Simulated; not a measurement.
# Ho2O2Br2, PBE: a self-consistent calculation at fixed positions

Program: an electronic-structure code (development build), plane waves with its own PAW datasets. The cell is a known structure type with other elements put in, then strained and with its atoms displaced. It was generated, and needn't be a real material.

## Input

Lengths are in Å, energies in eV and positions fractional. Keys for the starting density, mixing and convergence are left out.

```yaml
crystal:
  lattice:
    - [4.031855, 0.019884, -0.016728]
    - [0.019884, 3.953893, -0.026544]
    - [-0.030712, -0.048732, 7.157461]
  atoms:
    - { symbol: Ho, position: [0.25187, 0.240924, 0.124922] }
    - { symbol: Ho, position: [0.729473, 0.755005, 0.852563] }
    - { symbol: O, position: [0.747504, 0.242408, 0.99886] }
    - { symbol: O, position: [0.253249, 0.76918, 0.007906] }
    - { symbol: Br, position: [0.253306, 0.235683, 0.655363] }
    - { symbol: Br, position: [0.740148, 0.788168, 0.355287] }
kpoints:
  mp_grid: { grid: [5, 5, 3], shift: [0.5, 0.0, 0.5] }
magnetization:
  spin_polarized: false
scf:
  occupations: { method: fermi_dirac, width: 0.1252 }
  lower_state_search: "off"
hamiltonian:
  pseudopotentials: { kind: paw }
  xc: pbe
basis:
  ecutwfc: 420
```

## Result

- Free energy: -29345.2703 eV per cell, -4890.8784 eV per atom (its zero depends on the PAW datasets)
- Energy extrapolated to zero smearing: -29344.4133 eV per cell
- Valence electrons: 68
- k-points at the start of the run: 38
- Spin: not polarised

Electrons near each atom are the smooth valence density's integral over a sphere (radii in Å: Ho 1.40, O 0.95, Br 1.40). The spheres may overlap, only waves up to 11 Å⁻¹ are summed, and the values aren't ionic charges.

| Atom | Electrons |
|---|---|
| Ho 1 | 19.17 |
| Ho 2 | 19.00 |
| O 3 | 5.74 |
| O 4 | 5.75 |
| Br 5 | 6.11 |
| Br 6 | 6.09 |

Long-wave Fourier components of the smooth valence density, as its integral over the cell times exp(-iG·r), in electrons:

| h k l | d, Å | Re | Im |
|---|---|---|---|
| 0 0 1 | 7.157 | 29.3 | 1.72 |
| 1 0 0 | 4.032 | -2.80 | -0.11 |
| 0 1 0 | 3.954 | 3.67 | -0.11 |
| 0 0 2 | 3.578 | 3.48 | -0.83 |
| 1 0 -1 | 3.525 | 15.3 | -0.58 |
| 1 0 1 | 3.500 | -17.8 | -3.15 |
| 0 1 -1 | 3.481 | 17.1 | -1.10 |
| 0 1 1 | 3.441 | -15.1 | -2.42 |
| 1 1 0 | 2.837 | -22.3 | -1.92 |
| 1 -1 0 | 2.809 | 21.8 | 1.35 |
| 1 0 -2 | 2.687 | 29.6 | -1.67 |
| 0 1 -2 | 2.671 | 28.5 | -3.18 |
| 1 0 2 | 2.665 | -28.7 | -4.61 |
| 1 1 -1 | 2.651 | -6.33 | -0.18 |

This state isn't known to be the ground state.
